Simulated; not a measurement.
# In2Te4Ag2, a composed functional: a self-consistent calculation at fixed positions

Program: an electronic-structure code (development build), plane waves with its own PAW datasets. The cell is a known structure type with other elements put in, at an estimated volume, with no exact symmetry. It was generated, and needn't be a real material.

## Input

Lengths are in Å, energies in eV and positions fractional. Keys for the starting density, mixing and convergence are left out.

```yaml
crystal:
  lattice:
    - [-1.317e-05, 6.44075203, -0.00029675]
    - [6.44118145, -1.317e-05, 0.00013875]
    - [3.22044792, 3.2206596, -6.29113256]
  atoms:
    - { symbol: In, position: [0.539452, 0.542181, 0.948396] }
    - { symbol: In, position: [0.307772, 0.772555, 0.439905] }
    - { symbol: Te, position: [0.382147, 0.418514, 0.723646] }
    - { symbol: Te, position: [0.600212, 0.092237, 0.272266] }
    - { symbol: Te, position: [0.882798, 0.899256, 0.721441] }
    - { symbol: Te, position: [0.127283, 0.587805, 0.225373] }
    - { symbol: Ag, position: [0.006202, 0.0067, 0.984627] }
    - { symbol: Ag, position: [0.751419, 0.228259, 0.503754] }
kpoints:
  mp_grid: { grid: [3, 3, 3], shift: [0.0, 0.0, 0.0] }
magnetization:
  spin_polarized: false
scf:
  occupations: { method: cold, width: 0.2417 }
  lower_state_search: "off"
hamiltonian:
  pseudopotentials: { kind: paw }
  xc: { exchange: { rpbe: 0.41, rpw86: 0.59 }, correlation: pbe }
basis:
  ecutwfc: 420
```

## Result

- Free energy: -54557.2224 eV per cell, -6819.6528 eV per atom (its zero depends on the PAW datasets)
- Energy extrapolated to zero smearing: -54557.2395 eV per cell
- Valence electrons: 128
- k-points at the start of the run: 14
- Spin: not polarised

Electrons near each atom are the smooth valence density's integral over a sphere (radii in Å: In 1.40, Te 1.40, Ag 1.40). The spheres may overlap, only waves up to 11 Å⁻¹ are summed, and the values aren't ionic charges.

| Atom | Electrons |
|---|---|
| In 1 | 11.54 |
| In 2 | 11.74 |
| Te 3 | 14.22 |
| Te 4 | 14.37 |
| Te 5 | 14.26 |
| Te 6 | 14.14 |
| Ag 7 | 17.98 |
| Ag 8 | 18.17 |

Long-wave Fourier components of the smooth valence density, as its integral over the cell times exp(-iG·r), in electrons:

| h k l | d, Å | Re | Im |
|---|---|---|---|
| 0 0 1 | 6.291 | -4.42 | 1.39 |
| 0 1 0 | 5.734 | 9.10 | -2.73 |
| 1 0 1 | 5.734 | 6.48 | -7.03 |
| 0 1 1 | 5.733 | 1.59 | 7.50 |
| 1 0 0 | 5.733 | 1.15 | 6.88 |
| 1 -1 0 | 4.554 | 0.43 | 12.4 |
| 1 1 1 | 4.554 | -0.98 | 7.42 |
| 1 -1 1 | 3.689 | 41.2 | 45.8 |
| 1 1 2 | 3.689 | 54.1 | -36.3 |
| 1 1 0 | 3.689 | 43.2 | 34.5 |
| 1 -1 -1 | 3.689 | 40.7 | -53.7 |
| 1 0 2 | 3.515 | 7.45 | 1.50 |
| 0 1 -1 | 3.515 | -0.93 | 11.3 |
| 0 1 2 | 3.515 | 6.95 | -3.47 |

This state isn't known to be the ground state.
